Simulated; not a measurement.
# O8K4As4, a composed functional: a self-consistent calculation at fixed positions

Program: an electronic-structure code (development build), plane waves with its own PAW datasets. The cell is strained, with displaced atoms. It was generated, and needn't be a real material.

## Input

Lengths are in Å, energies in eV and positions fractional. Keys for the starting density, mixing and convergence are left out.

```yaml
crystal:
  lattice:
    - [7.4102, 0.02788, 0.057479]
    - [0.029163, 7.607197, 0.001782]
    - [0.043339, 0.001284, 5.426146]
  atoms:
    - { symbol: O, position: [0.277449, 0.051463, 0.243724] }
    - { symbol: O, position: [0.71487, 0.942058, 0.758287] }
    - { symbol: O, position: [0.278641, 0.443974, 0.759996] }
    - { symbol: O, position: [0.732699, 0.560041, 0.242989] }
    - { symbol: K, position: [0.363511, 0.402141, 0.254616] }
    - { symbol: K, position: [0.639968, 0.604264, 0.743252] }
    - { symbol: K, position: [0.367376, 0.097174, 0.757701] }
    - { symbol: K, position: [0.623982, 0.900485, 0.23104] }
    - { symbol: O, position: [0.277015, 0.76043, 0.995877] }
    - { symbol: O, position: [0.723745, 0.254981, 0.508692] }
    - { symbol: O, position: [0.740383, 0.261082, 0.988332] }
    - { symbol: O, position: [0.272195, 0.750313, 0.514172] }
    - { symbol: As, position: [0.134759, 0.882337, 0.241933] }
    - { symbol: As, position: [0.857087, 0.121031, 0.769065] }
    - { symbol: As, position: [0.143068, 0.622547, 0.746503] }
    - { symbol: As, position: [0.863559, 0.375129, 0.234637] }
kpoints:
  mp_grid: { grid: [3, 3, 4], shift: [0.0, 0.0, 0.5] }
magnetization:
  spin_polarized: false
scf:
  occupations: { method: fermi_dirac }
  lower_state_search: "off"
hamiltonian:
  pseudopotentials: { kind: paw }
  xc:
    exchange: { pbe: { weight: 1.0, kappa: 0.876, mu: 0.2172 } }
    correlation: lda
basis:
  ecutwfc: 420
```

## Result

- Free energy: -30413.4694 eV per cell, -1900.8418 eV per atom (its zero depends on the PAW datasets)
- Energy extrapolated to zero smearing: -30413.4694 eV per cell
- Valence electrons: 144
- k-points at the start of the run: 18
- Spin: not polarised

Electrons near each atom are the smooth valence density's integral over a sphere (radii in Å: O 0.95, K 1.40, As 1.40). The spheres may overlap, only waves up to 11 Å⁻¹ are summed, and the values aren't ionic charges.

| Atom | Electrons |
|---|---|
| O 1 | 5.79 |
| O 2 | 5.74 |
| O 3 | 5.77 |
| O 4 | 5.75 |
| K 5 | 7.84 |
| K 6 | 7.85 |
| K 7 | 7.85 |
| K 8 | 7.85 |
| O 9 | 5.67 |
| O 10 | 5.62 |
| O 11 | 5.79 |
| O 12 | 5.68 |
| As 13 | 14.84 |
| As 14 | 14.94 |
| As 15 | 15.01 |
| As 16 | 14.90 |

Long-wave Fourier components of the smooth valence density, as the integral over the cell of the density times exp(-iG·r), in electrons:

| h k l | d, Å | Re | Im |
|---|---|---|---|
| 0 1 0 | 7.607 | 0.56 | 0.40 |
| 1 0 0 | 7.409 | 6.87 | -0.05 |
| 0 0 1 | 5.426 | 4.89 | 1.44 |
| 1 1 0 | 5.328 | 28.0 | -1.71 |
| 1 -1 0 | 5.288 | -29.5 | 0.16 |
| 0 1 1 | 4.418 | 1.74 | -1.54 |
| 0 1 -1 | 4.416 | 2.61 | -0.99 |
| 1 0 1 | 4.411 | 1.21 | 0.63 |
| 1 0 -1 | 4.345 | 2.07 | 3.23 |
| 1 1 1 | 3.824 | -29.1 | -0.96 |
| 1 -1 1 | 3.808 | -30.1 | -0.15 |
| 0 2 0 | 3.804 | 4.83 | 1.72 |
| 1 1 -1 | 3.780 | 29.8 | -3.31 |
| 1 -1 -1 | 3.766 | 27.6 | 2.99 |

This state isn't known to be the ground state.
